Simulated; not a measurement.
# Nb2Sb8, PBE: a self-consistent calculation at fixed positions

Program: an electronic-structure code (development build), plane waves with its own PAW datasets. The cell is a known structure type with other elements put in, at an estimated volume. It was generated, and needn't be a real material.

## Input

Lengths are in Å, energies in eV and positions fractional. Keys for the starting density, mixing and convergence are left out.

```yaml
crystal:
  lattice:
    - [6.220602, 0.0, 0.0]
    - [0.0, 6.220602, 0.0]
    - [0.0, 0.0, 6.544123]
  atoms:
    - { symbol: Nb, position: [0.0, 0.0, 0.25] }
    - { symbol: Nb, position: [0.0, 0.0, 0.75] }
    - { symbol: Sb, position: [0.1425, 0.3316, 0.0] }
    - { symbol: Sb, position: [0.6684, 0.1425, 0.0] }
    - { symbol: Sb, position: [0.8575, 0.6684, 0.0] }
    - { symbol: Sb, position: [0.3316, 0.8575, 0.0] }
    - { symbol: Sb, position: [0.8575, 0.3316, 0.5] }
    - { symbol: Sb, position: [0.3316, 0.1425, 0.5] }
    - { symbol: Sb, position: [0.1425, 0.6684, 0.5] }
    - { symbol: Sb, position: [0.6684, 0.8575, 0.5] }
kpoints:
  mp_grid: { grid: [3, 3, 3], shift: [0.0, 0.0, 0.5] }
magnetization:
  spin_polarized: false
scf:
  occupations: { method: cold, width: 0.2415 }
  lower_state_search: "off"
hamiltonian:
  pseudopotentials: { kind: paw }
  xc: pbe
basis:
  ecutwfc: 420
```

## Result

- Free energy: -60978.7963 eV per cell, -6097.8796 eV per atom (its zero depends on the PAW datasets)
- Energy extrapolated to zero smearing: -60978.8047 eV per cell
- Valence electrons: 146
- k-points at the start of the run: 6
- Spin: not polarised

Electrons near each atom are the smooth valence density's integral over a sphere (radii in Å: Nb 1.40, Sb 1.40). The spheres may overlap, only waves up to 11 Å⁻¹ are summed, and the values aren't ionic charges.

| Atom | Electrons |
|---|---|
| Nb 1 | 11.68 |
| Nb 2 | 11.68 |
| Sb 3 | 13.19 |
| Sb 4 | 13.19 |
| Sb 5 | 13.19 |
| Sb 6 | 13.19 |
| Sb 7 | 13.19 |
| Sb 8 | 13.19 |
| Sb 9 | 13.19 |
| Sb 10 | 13.19 |

Long-wave Fourier components of the smooth valence density, as its integral over the cell times exp(-iG·r), in electrons:

| h k l | d, Å | Re | Im |
|---|---|---|---|
| 0 1 0 | 6.221 | 29.0 | 0.00 |
| 1 0 0 | 6.221 | 29.0 | 0.00 |
| 1 1 0 | 4.399 | -8.96 | 0.00 |
| 1 -1 0 | 4.399 | -8.96 | 0.00 |
| 0 0 2 | 3.272 | 60.5 | 0.00 |
| 0 2 0 | 3.110 | -12.7 | 0.00 |
| 2 0 0 | 3.110 | -12.7 | 0.00 |
| 0 1 2 | 2.896 | -8.57 | 0.00 |
| 0 1 -2 | 2.896 | -8.57 | 0.00 |
| 1 0 2 | 2.896 | -8.57 | 0.00 |
| 1 0 -2 | 2.896 | -8.57 | 0.00 |
| 1 2 0 | 2.782 | 5.10 | 0.00 |
| 1 -2 0 | 2.782 | 5.10 | 0.00 |
| 2 1 0 | 2.782 | 5.10 | 0.00 |

This state isn't known to be the ground state.
